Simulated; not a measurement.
# La2Nb2O8, revPBE: a self-consistent calculation at fixed positions

Program: an electronic-structure code (development build), plane waves with its own PAW datasets. The cell is a known structure type with other elements put in, at an estimated volume. It was generated, and needn't be a real material.

## Input

Lengths are in Å, energies in eV and positions fractional. Keys for the starting density, mixing and convergence are left out.

```yaml
crystal:
  lattice:
    - [-0.15707518, 5.58342774, 3.58256376]
    - [3.72382205, 0.0, 3.58256376]
    - [4.03797241, 0.0, -3.58256376]
  atoms:
    - { symbol: La, position: [0.7526, 0.6237, 0.1263] }
    - { symbol: La, position: [0.2474, 0.3763, 0.8737] }
    - { symbol: Nb, position: [0.7156, 0.1422, 0.6078] }
    - { symbol: Nb, position: [0.2844, 0.8578, 0.3922] }
    - { symbol: O, position: [0.5636, 0.4299, 0.779] }
    - { symbol: O, position: [0.5636, 0.0065, 0.2846] }
    - { symbol: O, position: [0.4364, 0.5701, 0.221] }
    - { symbol: O, position: [0.4364, 0.9935, 0.7154] }
    - { symbol: O, position: [0.9198, 0.2878, 0.5543] }
    - { symbol: O, position: [0.9198, 0.7924, 0.8655] }
    - { symbol: O, position: [0.0802, 0.7122, 0.4457] }
    - { symbol: O, position: [0.0802, 0.2076, 0.1345] }
kpoints:
  mp_grid: { grid: [3, 4, 4], shift: [0.0, 0.0, 0.0] }
magnetization:
  spin_polarized: false
scf:
  occupations: { method: fermi_dirac }
  lower_state_search: "off"
hamiltonian:
  pseudopotentials: { kind: paw }
  xc: revpbe
basis:
  ecutwfc: 420
```

## Result

- Free energy: -26194.6437 eV per cell, -2182.8870 eV per atom (its zero depends on the PAW datasets)
- Energy extrapolated to zero smearing: -26194.6437 eV per cell
- Valence electrons: 96
- k-points at the start of the run: 26
- Spin: not polarised

Electrons near each atom are the smooth valence density's integral over a sphere (radii in Å: La 1.40, Nb 1.40, O 0.95). The spheres may overlap, only waves up to 11 Å⁻¹ are summed, and the values aren't ionic charges.

| Atom | Electrons |
|---|---|
| La 1 | 8.40 |
| La 2 | 8.40 |
| Nb 3 | 12.04 |
| Nb 4 | 12.04 |
| O 5 | 5.76 |
| O 6 | 5.76 |
| O 7 | 5.76 |
| O 8 | 5.76 |
| O 9 | 5.78 |
| O 10 | 5.78 |
| O 11 | 5.78 |
| O 12 | 5.78 |

Long-wave Fourier components of the smooth valence density, as its integral over the cell times exp(-iG·r), in electrons:

| h k l | d, Å | Re | Im |
|---|---|---|---|
| 1 0 0 | 5.583 | -5.16 | 0.00 |
| 0 0 1 | 4.848 | -8.34 | 0.00 |
| 1 0 -1 | 4.848 | 8.34 | 0.00 |
| 0 1 0 | 4.678 | 3.18 | 0.00 |
| 1 1 0 | 4.678 | 3.18 | 0.00 |
| 1 1 1 | 3.185 | -23.3 | 0.00 |
| 1 -1 -1 | 3.185 | 23.3 | 0.00 |
| 1 0 1 | 3.061 | -6.76 | 0.00 |
| 2 0 -1 | 3.061 | 6.76 | 0.00 |
| 1 -1 0 | 3.017 | -8.42 | 0.00 |
| 2 1 0 | 3.017 | -8.42 | 0.00 |
| 0 1 -1 | 3.015 | -21.0 | 0.00 |
| 2 1 -1 | 3.015 | 21.0 | 0.00 |
| 2 0 0 | 2.792 | 2.84 | 0.00 |

This state isn't known to be the ground state.
